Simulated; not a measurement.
# BaEr2CoO5, PBE: a self-consistent calculation at fixed positions

Program: an electronic-structure code (development build), plane waves with its own PAW datasets. The cell is strained, with displaced atoms. It was generated, and needn't be a real material.

## Input

Lengths are in Å, energies in eV and positions fractional. Keys for the starting density, mixing and convergence are left out.

```yaml
crystal:
  lattice:
    - [0.034878, 5.835801, 0.014196]
    - [3.7709, 0.022571, -0.004618]
    - [1.909952, 2.915136, -5.764485]
  atoms:
    - { symbol: Ba, position: [6.0e-06, 0.998603, 0.991698] }
    - { symbol: Er, position: [0.707264, 0.202641, 0.601467] }
    - { symbol: Er, position: [0.297968, 0.802741, 0.410681] }
    - { symbol: Co, position: [0.496134, 0.497523, 0.00359] }
    - { symbol: O, position: [0.501725, 0.000139, 0.998394] }
    - { symbol: O, position: [0.111261, 0.344088, 0.303518] }
    - { symbol: O, position: [0.598378, 0.340553, 0.304925] }
    - { symbol: O, position: [0.890891, 0.649468, 0.700111] }
    - { symbol: O, position: [0.404614, 0.667801, 0.689036] }
kpoints:
  mp_grid: { grid: [4, 5, 3], shift: [0.5, 0.0, 0.0] }
magnetization:
  spin_polarized: false
scf:
  occupations: { method: fermi_dirac }
  lower_state_search: "off"
hamiltonian:
  pseudopotentials: { kind: paw }
  xc: pbe
basis:
  ecutwfc: 420
```

## Result

- Free energy: -38094.1742 eV per cell, -4232.6860 eV per atom (its zero depends on the PAW datasets)
- Energy extrapolated to zero smearing: -38093.5423 eV per cell
- Valence electrons: 101
- k-points at the start of the run: 30
- Spin: not polarised

Electrons near each atom are the smooth valence density's integral over a sphere (radii in Å: Ba 1.40, Er 1.40, Co 1.39, O 0.95). The spheres may overlap, only waves up to 11 Å⁻¹ are summed, and the values aren't ionic charges.

| Atom | Electrons |
|---|---|
| Ba 1 | 7.35 |
| Er 2 | 20.10 |
| Er 3 | 20.13 |
| Co 4 | 16.91 |
| O 5 | 5.74 |
| O 6 | 5.62 |
| O 7 | 5.60 |
| O 8 | 5.63 |
| O 9 | 5.63 |

Long-wave Fourier components of the smooth valence density, as its integral over the cell times exp(-iG·r), in electrons:

| h k l | d, Å | Re | Im |
|---|---|---|---|
| 0 0 1 | 5.769 | -11.1 | 1.24 |
| 1 0 0 | 5.218 | -25.0 | -0.10 |
| 1 0 1 | 5.197 | -25.7 | 1.21 |
| 0 1 1 | 3.587 | -7.10 | -0.09 |
| 0 1 0 | 3.582 | -4.98 | -0.32 |
| 1 0 -1 | 3.219 | 10.9 | -0.11 |
| 1 0 2 | 3.204 | 10.2 | -1.47 |
| 1 1 1 | 3.184 | -17.1 | 2.61 |
| 1 -1 0 | 3.150 | -18.0 | 0.08 |
| 2 0 1 | 2.918 | 30.6 | -1.37 |
| 0 0 2 | 2.885 | 16.4 | -1.00 |
| 1 1 0 | 2.789 | 33.1 | -0.59 |
| 1 1 2 | 2.787 | 33.2 | -2.36 |
| 1 -1 -1 | 2.770 | 33.7 | 1.29 |

This state isn't known to be the ground state.
